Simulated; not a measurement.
# Ni2Se2Tl, PBE0: a self-consistent calculation at fixed positions

Program: an electronic-structure code (development build), plane waves with its own PAW datasets. The cell matches entry 1538748 of the Crystallography Open Database, at 1.041 times its volume per atom.

## Input

Lengths are in Å, energies in eV and positions fractional. Keys for the starting density, mixing and convergence are left out.

```yaml
crystal:
  lattice:
    - [0.0, 3.918538, 0.0]
    - [3.918538, 0.0, 0.0]
    - [1.959269, 1.959269, -6.79612]
  atoms:
    - { symbol: Ni, position: [0.75, 0.25, 0.5], spin: 2.0 }
    - { symbol: Ni, position: [0.25, 0.75, 0.5], spin: 2.0 }
    - { symbol: Se, position: [0.36, 0.36, 0.28] }
    - { symbol: Se, position: [0.64, 0.64, 0.72] }
    - { symbol: Tl, position: [0.0, 0.0, 0.0] }
kpoints:
  mp_grid: { grid: [5, 5, 3], shift: [0, 0, 0] }
magnetization:
  spin_polarized: true
scf:
  occupations: { method: gaussian, width: 0.0118 }
hamiltonian:
  pseudopotentials: { kind: paw }
  xc: pbe0
basis:
  ecutwfc: 420
```

## Result

- Free energy: -34063.2786 eV per cell, -6812.6557 eV per atom (its zero depends on the PAW datasets)
- Energy extrapolated to zero smearing: -34063.2786 eV per cell
- Valence electrons: 81
- k-points at the start of the run: 24
- Spin: collinear
- Total spin moment of the cell: about 3.0 μB

Electrons near each atom are the smooth valence density's integral over a sphere (radii in Å: Ni 1.38, Se 1.40, Tl 1.40). The spheres may overlap, only waves up to 11 Å⁻¹ are summed, and the values aren't ionic charges. The spin moments are the program's own, from other spheres that don't overlap.

| Atom | Electrons | Spin moment, μB |
|---|---|---|
| Ni 1 | 17.40 | 1.46 |
| Ni 2 | 17.53 | 1.14 |
| Se 3 | 15.20 | 0.12 |
| Se 4 | 15.20 | 0.12 |
| Tl 5 | 11.13 | 0.03 |

Long-wave Fourier components of the smooth valence density, as the integral over the cell of the density times exp(-iG·r), in electrons:

| h k l | d, Å | Re | Im |
|---|---|---|---|
| 0 0 1 | 6.796 | -28.0 | 0.00 |
| 0 1 0 | 3.765 | -7.33 | 0.10 |
| 0 1 1 | 3.765 | -7.35 | -0.10 |
| 1 0 0 | 3.765 | -7.33 | -0.10 |
| 1 0 1 | 3.765 | -7.35 | 0.10 |
| 0 0 2 | 3.398 | 14.5 | 0.00 |
| 0 1 2 | 2.964 | 25.7 | 0.07 |
| 0 1 -1 | 2.964 | 25.8 | -0.09 |
| 1 0 2 | 2.964 | 25.7 | -0.07 |
| 1 0 -1 | 2.964 | 25.8 | 0.09 |
| 1 1 1 | 2.771 | 0.93 | 0.00 |
| 1 -1 0 | 2.771 | 1.01 | 0.05 |
| 1 1 0 | 2.566 | 27.2 | 0.00 |
| 1 1 2 | 2.566 | 27.1 | 0.00 |

This state isn't known to be the ground state.
